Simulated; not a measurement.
# F2TeGd2, r2SCAN with spin-orbit coupling: a self-consistent calculation at fixed positions

Program: an electronic-structure code (development build), plane waves with its own PAW datasets. The cell is a known structure type with other elements put in, then strained and with its atoms displaced. It was generated, and needn't be a real material.

## Input

Lengths are in Å, energies in eV and positions fractional. Keys for the starting density, mixing and convergence are left out.

```yaml
crystal:
  lattice:
    - [-0.017632, 3.839503, 0.031512]
    - [3.84129, -0.017632, -0.071559]
    - [2.025001, 1.861098, -6.730794]
  atoms:
    - { symbol: F, position: [0.229327, 0.741141, 0.492147] }
    - { symbol: F, position: [0.759138, 0.279795, 0.481596] }
    - { symbol: Te, position: [0.014302, 0.019205, 0.972111] }
    - { symbol: Gd, position: [0.359261, 0.32792, 0.320283], spin: 7, spin_axis: [0.2785, 0.25596, -0.9257] }
    - { symbol: Gd, position: [0.657732, 0.659506, 0.688424], spin: 7, spin_axis: [0.2785, 0.25596, -0.9257] }
kpoints:
  mp_grid: { grid: [5, 5, 3], shift: [0.0, 0.0, 0.0] }
magnetization:
  noncollinear: true
  spin_orbit: true
scf:
  occupations: { method: fermi_dirac, width: 0.0816 }
hamiltonian:
  pseudopotentials: { kind: paw_fr }
  xc: r2scan
basis:
  ecutwfc: 500
```

## Result

- Free energy: -27264.0472 eV per cell, -5452.8094 eV per atom (its zero depends on the PAW datasets)
- Energy extrapolated to zero smearing: -27263.9845 eV per cell
- Valence electrons: 66
- k-points at the start of the run: 75
- Spin: spinor wavefunctions
- Total spin moment of the cell: about (4.2, 3.8, -13.8) μB

Electrons near each atom are the smooth valence density's integral over a sphere (radii in Å: F 0.96, Te 1.40, Gd 1.40). The spheres may overlap, only waves up to 11 Å⁻¹ are summed, and the values aren't ionic charges. The spin moments are the program's own, under a smooth weight round each atom that overlaps its neighbours', so an atom can show some of a neighbour's spin and they needn't add up to the total.

| Atom | Electrons | Spin moment (x, y, z), μB |
|---|---|---|
| F 1 | 6.84 | 0.09, 0.08, -0.30 |
| F 2 | 6.85 | 0.09, 0.09, -0.31 |
| Te 3 | 14.18 | -0.01, -0.01, 0.03 |
| Gd 4 | 15.88 | 1.86, 1.71, -6.18 |
| Gd 5 | 15.80 | 1.90, 1.74, -6.31 |

Long-wave Fourier components of the smooth valence density, as its integral over the cell times exp(-iG·r), in electrons:

| h k l | d, Å | Re | Im |
|---|---|---|---|
| 0 0 1 | 6.707 | -11.7 | 1.79 |
| 0 1 1 | 3.726 | -2.20 | 0.46 |
| 1 0 0 | 3.706 | -2.27 | -0.19 |
| 1 0 1 | 3.676 | -1.80 | 1.87 |
| 0 1 0 | 3.657 | -2.68 | -1.73 |
| 0 0 2 | 3.353 | 5.62 | 6.28 |
| 0 1 2 | 2.965 | 28.6 | 1.75 |
| 1 0 -1 | 2.935 | 27.5 | -2.88 |
| 1 0 2 | 2.891 | 29.0 | 0.22 |
| 0 1 -1 | 2.863 | 30.1 | -1.54 |
| 1 -1 0 | 2.727 | 17.4 | -2.57 |
| 1 1 1 | 2.703 | 17.5 | -1.62 |
| 1 -1 -1 | 2.558 | 12.4 | -0.54 |
| 1 1 2 | 2.519 | 10.2 | 2.84 |

This state isn't known to be the ground state.
